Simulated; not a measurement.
# Mo2Dy2N2, HSE06: a self-consistent calculation at fixed positions

Program: an electronic-structure code (development build), plane waves with its own PAW datasets. The cell is a known structure type with other elements put in, at an estimated volume. It was generated, and needn't be a real material.

## Input

Lengths are in Å, energies in eV and positions fractional. Keys for the starting density, mixing and convergence are left out.

```yaml
crystal:
  lattice:
    - [3.341013, 0.0, 0.0]
    - [0.0, 3.341013, 0.0]
    - [0.0, 0.0, 8.458261]
  atoms:
    - { symbol: Mo, position: [0.0, 0.5, 0.9], spin: 2.0 }
    - { symbol: Mo, position: [0.5, 0.0, 0.1], spin: 2.0 }
    - { symbol: Dy, position: [0.0, 0.5, 0.335], spin: 5.0 }
    - { symbol: Dy, position: [0.5, 0.0, 0.665], spin: 5.0 }
    - { symbol: "N", position: [0.0, 0.5, 0.617] }
    - { symbol: "N", position: [0.5, 0.0, 0.383] }
kpoints:
  mp_grid: { grid: [3, 3, 1], shift: [0, 0, 0] }
magnetization:
  spin_polarized: true
scf:
  occupations: { method: fermi_dirac }
hamiltonian:
  pseudopotentials: { kind: paw }
  xc: hse06
basis:
  ecutwfc: 420
```

## Result

The hybrid ran on the mesh above. Its free energy and density were then corrected to a 5×5×2 mesh, by adding the change that a PBE run showed between the two meshes.

- Free energy: -31899.9962 eV per cell, -5316.6660 eV per atom (its zero depends on the PAW datasets)
- Valence electrons: 78
- Spin: collinear
- Total spin moment of the cell: about 9.6 μB

Electrons near each atom are the smooth valence density's integral over a sphere (radii in Å: Mo 1.40, Dy 1.40, N 1.02). The spheres may overlap, only waves up to 11 Å⁻¹ are summed, and the values aren't ionic charges. The spin moments are the program's own, from other spheres that don't overlap.

| Atom | Electrons | Spin moment, μB |
|---|---|---|
| Mo 1 | 12.47 | 1.80 |
| Mo 2 | 12.47 | -1.78 |
| Dy 3 | 17.97 | 4.91 |
| Dy 4 | 17.96 | 5.02 |
| N 5 | 4.88 | -0.06 |
| N 6 | 4.88 | -0.10 |

Long-wave Fourier components of the smooth valence density, as its integral over the cell times exp(-iG·r), in electrons:

| h k l | d, Å | Re | Im |
|---|---|---|---|
| 0 0 1 | 8.458 | -5.25 | -0.01 |
| 0 0 2 | 4.229 | -7.43 | -0.01 |
| 0 1 1 | 3.107 | 0.00 | 8.05 |
| 0 1 -1 | 3.107 | 0.01 | -8.03 |
| 1 0 1 | 3.107 | -0.01 | -8.04 |
| 1 0 -1 | 3.107 | 0.00 | 8.04 |
| 0 0 3 | 2.819 | 23.6 | 0.00 |
| 0 1 2 | 2.622 | 0.00 | -26.0 |
| 0 1 -2 | 2.622 | 0.01 | 26.0 |
| 1 0 2 | 2.622 | -0.01 | 26.0 |
| 1 0 -2 | 2.622 | 0.00 | -26.0 |
| 1 1 0 | 2.362 | -37.3 | 0.00 |
| 1 -1 0 | 2.362 | -37.3 | 0.00 |
| 1 1 1 | 2.275 | 5.11 | -0.02 |

This state isn't known to be the ground state. A hybrid can settle in a wrong state on a partly filled d or f shell, so these values are doubtful.
